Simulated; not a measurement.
# Li4In4S8, r2SCAN: a self-consistent calculation at fixed positions

Program: an electronic-structure code (development build), plane waves with its own PAW datasets. The cell is a slab in vacuum. It was generated, and needn't be a real material.

## Input

Lengths are in Å, energies in eV and positions fractional. Keys for the starting density, mixing and convergence are left out.

```yaml
crystal:
  lattice:
    - [9.589506, 0.0, 0.0]
    - [4.626241, -9.438929, 0.0]
    - [0.0, 0.0, 21.97669531]
  atoms:
    - { symbol: Li, position: [0.840909, 0.214666, 0.5413357] }
    - { symbol: Li, position: [0.262946, 0.868879, 0.58041214] }
    - { symbol: Li, position: [0.802139, 0.564839, 0.46162645] }
    - { symbol: Li, position: [0.379516, 0.877306, 0.41752049] }
    - { symbol: In, position: [0.228205, 0.228576, 0.50978738] }
    - { symbol: In, position: [0.657181, 0.910217, 0.55891896] }
    - { symbol: In, position: [0.437231, 0.493514, 0.4964761] }
    - { symbol: In, position: [0.013721, 0.820048, 0.44919098] }
    - { symbol: S, position: [0.479283, 0.021001, 0.47253231] }
    - { symbol: S, position: [0.062911, 0.355561, 0.42380684] }
    - { symbol: S, position: [0.275604, 0.761343, 0.4850626] }
    - { symbol: S, position: [0.683859, 0.4459, 0.5320409] }
    - { symbol: S, position: [0.109662, 0.128, 0.58247951] }
    - { symbol: S, position: [0.840043, 0.095496, 0.4417499] }
    - { symbol: S, position: [0.274158, 0.416797, 0.5682093] }
    - { symbol: S, position: [0.874647, 0.722585, 0.52412956] }
kpoints:
  mp_grid: { grid: [2, 2, 1], shift: [0.0, 0.5, 0.0] }
magnetization:
  spin_polarized: false
scf:
  occupations: { method: fermi_dirac }
hamiltonian:
  pseudopotentials: { kind: paw }
  xc: r2scan
basis:
  ecutwfc: 500
```

## Result

- Free energy: -30520.2557 eV per cell, -1907.5160 eV per atom (its zero depends on the PAW datasets)
- Energy extrapolated to zero smearing: -30520.0839 eV per cell
- Valence electrons: 112
- k-points at the start of the run: 2
- Spin: not polarised

Electrons near each atom are the smooth valence density's integral over a sphere (radii in Å: Li 1.40, In 1.40, S 1.32). The spheres may overlap, only waves up to 11 Å⁻¹ are summed, and the values aren't ionic charges.

| Atom | Electrons |
|---|---|
| Li 1 | 2.76 |
| Li 2 | 2.52 |
| Li 3 | 2.51 |
| Li 4 | 2.51 |
| In 5 | 11.44 |
| In 6 | 11.46 |
| In 7 | 11.40 |
| In 8 | 11.31 |
| S 9 | 5.28 |
| S 10 | 5.13 |
| S 11 | 5.38 |
| S 12 | 5.32 |
| S 13 | 5.26 |
| S 14 | 5.04 |
| S 15 | 5.15 |
| S 16 | 5.34 |

Long-wave Fourier components of the smooth valence density, as its integral over the cell times exp(-iG·r), in electrons:

| h k l | d, Å | Re | Im |
|---|---|---|---|
| 0 0 1 | 21.977 | -105 | 2.30 |
| 0 0 2 | 10.988 | 87.1 | -3.81 |
| 0 1 0 | 9.439 | 6.62 | 0.46 |
| 0 1 1 | 8.673 | -2.80 | -0.12 |
| 0 1 -1 | 8.673 | -7.75 | -1.39 |
| 1 0 0 | 8.611 | 3.34 | -10.7 |
| 1 1 0 | 8.488 | -5.56 | 6.49 |
| 1 0 1 | 8.017 | -2.37 | 4.74 |
| 1 0 -1 | 8.017 | -1.77 | 15.2 |
| 1 1 1 | 7.918 | 6.45 | -11.1 |
| 1 1 -1 | 7.918 | 3.25 | -2.24 |
| 0 0 3 | 7.326 | -62.4 | 4.11 |
| 0 1 2 | 7.160 | -3.02 | 0.58 |
| 0 1 -2 | 7.160 | 6.25 | 2.08 |

This state isn't known to be the ground state.
